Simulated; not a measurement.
# Li2N4H6, a composed functional: a self-consistent calculation at fixed positions

Program: an electronic-structure code (development build), plane waves with its own PAW datasets. The cell is a slab in vacuum. It was generated, and needn't be a real material.

## Input

Lengths are in Å, energies in eV and positions fractional. Keys for the starting density, mixing and convergence are left out.

```yaml
crystal:
  lattice:
    - [3.153783, 0.0, 0.0]
    - [0.565149, 5.682818, 0.0]
    - [0.0, 0.0, 12.667198]
  atoms:
    - { symbol: Li, position: [0.811332, 0.206423, 0.372803] }
    - { symbol: Li, position: [0.702135, 0.556282, 0.255234] }
    - { symbol: "N", position: [0.750705, 0.224146, 0.221032] }
    - { symbol: "N", position: [0.69919, 0.560755, 0.393143] }
    - { symbol: "N", position: [0.001675, 0.217169, 0.009478] }
    - { symbol: "N", position: [0.115469, 0.731252, 0.178372] }
    - { symbol: H, position: [0.459227, 0.189129, 0.208097] }
    - { symbol: H, position: [0.966218, 0.579716, 0.413095] }
    - { symbol: H, position: [0.923801, 0.229161, 0.089481] }
    - { symbol: H, position: [0.457768, 0.860659, 0.412251] }
    - { symbol: H, position: [0.245218, 0.700297, 0.102212] }
    - { symbol: H, position: [0.03276, 0.898672, 0.199688] }
kpoints:
  mp_grid: { grid: [6, 3, 1], shift: [0.0, 0.5, 0.0] }
magnetization:
  spin_polarized: false
scf:
  occupations: { method: fermi_dirac }
  lower_state_search: "off"
hamiltonian:
  pseudopotentials: { kind: paw }
  xc: { exchange: r2scan, correlation: pbesol }
basis:
  ecutwfc: 500
```

## Result

- Free energy: -2040.4425 eV per cell, -170.0369 eV per atom (its zero depends on the PAW datasets)
- Energy extrapolated to zero smearing: -2040.2839 eV per cell
- Valence electrons: 32
- k-points at the start of the run: 10
- Spin: not polarised

Electrons near each atom are the smooth valence density's integral over a sphere (radii in Å: Li 1.40, N 1.02, H 0.66). The spheres may overlap, only waves up to 11 Å⁻¹ are summed, and the values aren't ionic charges.

| Atom | Electrons |
|---|---|
| Li 1 | 2.91 |
| Li 2 | 4.04 |
| N 3 | 4.90 |
| N 4 | 4.95 |
| N 5 | 4.44 |
| N 6 | 5.08 |
| H 7 | 1.06 |
| H 8 | 1.24 |
| H 9 | 0.94 |
| H 10 | 0.47 |
| H 11 | 0.88 |
| H 12 | 0.99 |

Long-wave Fourier components of the smooth valence density, as its integral over the cell times exp(-iG·r), in electrons:

| h k l | d, Å | Re | Im |
|---|---|---|---|
| 0 0 1 | 12.667 | 2.55 | -21.4 |
| 0 0 2 | 6.334 | -4.48 | 0.46 |
| 0 1 0 | 5.683 | -4.36 | -3.28 |
| 0 1 1 | 5.185 | 4.21 | -0.52 |
| 0 1 -1 | 5.185 | 4.17 | -7.54 |
| 0 1 2 | 4.230 | 1.76 | -6.25 |
| 0 1 -2 | 4.230 | -0.03 | 1.44 |
| 0 0 3 | 4.222 | -0.02 | -0.83 |
| 0 1 3 | 3.389 | 1.21 | -3.90 |
| 0 1 -3 | 3.389 | -2.95 | -7.78 |
| 0 0 4 | 3.167 | 0.95 | 7.54 |
| 1 0 0 | 3.138 | 5.55 | 7.68 |
| 1 0 1 | 3.046 | 11.5 | -6.67 |
| 1 0 -1 | 3.046 | -0.66 | -2.51 |

This state isn't known to be the ground state.
